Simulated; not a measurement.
# Cu2Se4SnZn, PBE with spin-orbit coupling: a self-consistent calculation at fixed positions

Program: an electronic-structure code (development build), plane waves with its own PAW datasets. The cell is a crystal's, with a point defect. It was generated, and needn't be a real material.

## Input

Lengths are in Å, energies in eV and positions fractional. Keys for the starting density, mixing and convergence are left out.

```yaml
crystal:
  lattice:
    - [-0.078513, 5.597148, 0.023393]
    - [5.600946, -0.078513, -0.028925]
    - [2.790091, 2.735965, -5.686265]
  atoms:
    - { symbol: Cu, position: [0.998834, 0.99268, 0.004598], spin: 1, spin_axis: [0.40439, 0.39654, -0.82415] }
    - { symbol: Cu, position: [0.723892, 0.262668, 0.487538], spin: 1, spin_axis: [0.40439, 0.39654, -0.82415] }
    - { symbol: Se, position: [0.22557, 0.711352, 0.518567] }
    - { symbol: Sn, position: [0.496095, 0.477014, 0.021818] }
    - { symbol: Se, position: [0.382126, 0.871821, 0.731971] }
    - { symbol: Se, position: [0.083336, 0.08947, 0.263058] }
    - { symbol: Zn, position: [0.899276, 0.390595, 0.729629] }
    - { symbol: Se, position: [0.60707, 0.61016, 0.250993] }
kpoints:
  mp_grid: { grid: [4, 4, 3], shift: [0.5, 0.0, 0.0] }
magnetization:
  noncollinear: true
  spin_orbit: true
scf:
  occupations: { method: methfessel_paxton, width: 0.062 }
hamiltonian:
  pseudopotentials: { kind: paw_fr }
  xc: pbe
basis:
  ecutwfc: 420
```

## Result

- Free energy: -44470.3464 eV per cell, -5558.7933 eV per atom (its zero depends on the PAW datasets)
- Energy extrapolated to zero smearing: -44470.3460 eV per cell
- Valence electrons: 128
- k-points at the start of the run: 48
- Spin: spinor wavefunctions, with every site's spin moment under 0.01 μB

Electrons near each atom are the smooth valence density's integral over a sphere (radii in Å: Cu 1.40, Se 1.40, Sn 1.40, Zn 1.40). The spheres may overlap, only waves up to 11 Å⁻¹ are summed, and the values aren't ionic charges.

| Atom | Electrons |
|---|---|
| Cu 1 | 18.53 |
| Cu 2 | 18.62 |
| Se 3 | 15.35 |
| Sn 4 | 12.50 |
| Se 5 | 15.10 |
| Se 6 | 15.17 |
| Zn 7 | 11.66 |
| Se 8 | 15.35 |

Long-wave Fourier components of the smooth valence density, as its integral over the cell times exp(-iG·r), in electrons:

| h k l | d, Å | Re | Im |
|---|---|---|---|
| 0 0 1 | 5.683 | -6.57 | -5.34 |
| 0 1 1 | 5.043 | 4.95 | 4.48 |
| 1 0 0 | 5.036 | 4.70 | 1.87 |
| 1 0 1 | 5.004 | 13.6 | -4.20 |
| 0 1 0 | 5.003 | 3.96 | 0.00 |
| 1 -1 0 | 4.014 | 0.85 | -2.54 |
| 1 1 1 | 3.904 | -3.88 | -12.8 |
| 1 -1 -1 | 3.299 | 52.2 | 45.7 |
| 1 -1 1 | 3.259 | 49.7 | -43.8 |
| 1 1 2 | 3.220 | 41.2 | 46.2 |
| 1 1 0 | 3.216 | 54.0 | -33.1 |
| 0 1 2 | 3.153 | 7.04 | -5.25 |
| 1 0 -1 | 3.149 | 0.30 | -2.00 |
| 1 0 2 | 3.126 | 2.04 | 6.79 |

This state isn't known to be the ground state.
